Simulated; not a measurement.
# Ni2S8Cr4, r2SCAN: a self-consistent calculation at fixed positions

Program: an electronic-structure code (development build), plane waves with its own PAW datasets. The cell is a crystal's, with a point defect. It was generated, and needn't be a real material.

## Input

Lengths are in Å, energies in eV and positions fractional. Keys for the starting density, mixing and convergence are left out.

```yaml
crystal:
  lattice:
    - [2.872022, 1.691439, 5.540738]
    - [5.903482, 0.016775, 0.018019]
    - [0.019317, 6.760539, -0.008346]
  atoms:
    - { symbol: Ni, position: [0.982324, 0.515376, 0.281664] }
    - { symbol: Ni, position: [0.98266, 0.508964, 0.732273] }
    - { symbol: S, position: [0.455756, 0.773034, 0.907398] }
    - { symbol: Cr, position: [0.49112, 0.754067, 0.379849] }
    - { symbol: Cr, position: [0.501639, 0.187586, 0.624887] }
    - { symbol: Cr, position: [0.4965, 0.242562, 0.122071] }
    - { symbol: S, position: [0.73467, 0.500964, 0.553212] }
    - { symbol: S, position: [0.743513, 0.475429, 0.040089] }
    - { symbol: S, position: [0.264548, 0.535961, 0.902214] }
    - { symbol: S, position: [0.263864, 0.526728, 0.429884] }
    - { symbol: S, position: [0.777119, 0.938962, 0.332003] }
    - { symbol: S, position: [0.750926, 0.93588, 0.802843] }
    - { symbol: Cr, position: [0.290744, 0.998445, 0.147698] }
    - { symbol: S, position: [0.247056, 0.067259, 0.671756] }
kpoints:
  mp_grid: { grid: [3, 4, 3], shift: [0.0, 0.0, 0.0] }
magnetization:
  spin_polarized: false
scf:
  occupations: { method: tetrahedron }
  lower_state_search: "off"
hamiltonian:
  pseudopotentials: { kind: paw }
  xc: r2scan
basis:
  ecutwfc: 500
```

## Result

- Free energy: -32465.1426 eV per cell, -2318.9388 eV per atom (its zero depends on the PAW datasets)
- Valence electrons: 140
- k-points at the start of the run: 19
- Spin: not polarised

Electrons near each atom are the smooth valence density's integral over a sphere (radii in Å: Ni 1.38, S 1.32, Cr 1.40). The spheres may overlap, only waves up to 11 Å⁻¹ are summed, and the values aren't ionic charges.

| Atom | Electrons |
|---|---|
| Ni 1 | 17.91 |
| Ni 2 | 17.95 |
| S 3 | 6.14 |
| Cr 4 | 13.71 |
| Cr 5 | 13.94 |
| Cr 6 | 13.38 |
| S 7 | 5.59 |
| S 8 | 5.40 |
| S 9 | 5.42 |
| S 10 | 5.50 |
| S 11 | 5.45 |
| S 12 | 5.45 |
| Cr 13 | 14.06 |
| S 14 | 5.61 |

Long-wave Fourier components of the smooth valence density, as the integral over the cell of the density times exp(-iG·r), in electrons:

| h k l | d, Å | Re | Im |
|---|---|---|---|
| 0 0 1 | 6.470 | -6.04 | -9.75 |
| 1 0 0 | 5.534 | -12.2 | -5.62 |
| 0 1 0 | 5.235 | -19.4 | -1.28 |
| 1 1 0 | 5.182 | -40.3 | -1.91 |
| 1 0 1 | 4.979 | -7.39 | 1.24 |
| 1 1 1 | 4.362 | -3.56 | -2.38 |
| 0 1 -1 | 4.354 | 0.47 | -2.08 |
| 0 1 1 | 3.835 | 13.5 | -9.67 |
| 1 1 -1 | 3.788 | 16.6 | 1.96 |
| 1 0 -1 | 3.708 | 3.78 | -13.0 |
| 0 0 2 | 3.235 | -24.9 | -10.7 |
| 1 0 2 | 3.231 | -35.5 | 11.6 |
| 1 -1 0 | 3.146 | -32.8 | -18.4 |
| 1 -1 1 | 3.145 | 1.64 | -9.71 |

This state isn't known to be the ground state. Spin polarisation was switched off, and a magnetic state may lie much lower.
